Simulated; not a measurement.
# Yb4Ge4Ir4, PBE: a self-consistent calculation at fixed positions

Program: an electronic-structure code (development build), plane waves with its own PAW datasets. The cell is strained, with displaced atoms. It was generated, and needn't be a real material.

## Input

Lengths are in Å, energies in eV and positions fractional. Keys for the starting density, mixing and convergence are left out.

```yaml
crystal:
  lattice:
    - [6.543295, 0.114499, -0.248952]
    - [0.071923, 4.169991, 0.03558]
    - [-0.280881, 0.063907, 7.742753]
  atoms:
    - { symbol: Yb, position: [0.992917, 0.246712, 0.692234] }
    - { symbol: Yb, position: [0.51464, 0.749723, 0.187843] }
    - { symbol: Yb, position: [0.49669, 0.252356, 0.810042] }
    - { symbol: Yb, position: [0.011752, 0.763665, 0.308624] }
    - { symbol: Ge, position: [0.224091, 0.241607, 0.129613] }
    - { symbol: Ge, position: [0.283872, 0.759004, 0.610221] }
    - { symbol: Ge, position: [0.709417, 0.256326, 0.390512] }
    - { symbol: Ge, position: [0.782147, 0.758068, 0.892397] }
    - { symbol: Ir, position: [0.338824, 0.248364, 0.444472] }
    - { symbol: Ir, position: [0.153189, 0.755088, 0.940213] }
    - { symbol: Ir, position: [0.839104, 0.250017, 0.060188] }
    - { symbol: Ir, position: [0.664227, 0.753453, 0.56346] }
kpoints:
  mp_grid: { grid: [3, 4, 3], shift: [0.0, 0.0, 0.5] }
magnetization:
  spin_polarized: false
scf:
  occupations: { method: fermi_dirac }
  lower_state_search: "off"
hamiltonian:
  pseudopotentials: { kind: paw }
  xc: pbe
basis:
  ecutwfc: 420
```

## Result

- Free energy: -120109.2790 eV per cell, -10009.1066 eV per atom (its zero depends on the PAW datasets)
- Energy extrapolated to zero smearing: -120108.9956 eV per cell
- Valence electrons: 220
- k-points at the start of the run: 19
- Spin: not polarised

Electrons near each atom are the smooth valence density's integral over a sphere (radii in Å: Yb 1.40, Ge 1.40, Ir 1.40). The spheres may overlap, only waves up to 11 Å⁻¹ are summed, and the values aren't ionic charges.

| Atom | Electrons |
|---|---|
| Yb 1 | 22.18 |
| Yb 2 | 22.22 |
| Yb 3 | 22.22 |
| Yb 4 | 22.19 |
| Ge 5 | 13.38 |
| Ge 6 | 13.38 |
| Ge 7 | 13.38 |
| Ge 8 | 13.51 |
| Ir 9 | 16.19 |
| Ir 10 | 16.10 |
| Ir 11 | 16.14 |
| Ir 12 | 16.14 |

Long-wave Fourier components of the smooth valence density, as its integral over the cell times exp(-iG·r), in electrons:

| h k l | d, Å | Re | Im |
|---|---|---|---|
| 0 0 1 | 7.726 | -0.26 | -0.43 |
| 1 0 0 | 6.527 | -0.36 | 1.25 |
| 1 0 -1 | 5.180 | 6.84 | 2.09 |
| 1 0 1 | 4.812 | 3.76 | 2.51 |
| 0 1 0 | 4.168 | 3.92 | -0.07 |
| 0 0 2 | 3.863 | -13.1 | -1.41 |
| 0 1 1 | 3.697 | 22.4 | 0.87 |
| 0 1 -1 | 3.639 | -22.5 | 1.95 |
| 1 1 0 | 3.571 | 1.86 | 0.17 |
| 1 -1 0 | 3.457 | 2.93 | -2.75 |
| 1 0 -2 | 3.439 | 10.3 | 1.05 |
| 1 1 -1 | 3.272 | 3.00 | 0.19 |
| 2 0 0 | 3.263 | 13.0 | -3.72 |
| 1 -1 -1 | 3.222 | -1.44 | 2.54 |

This state isn't known to be the ground state.
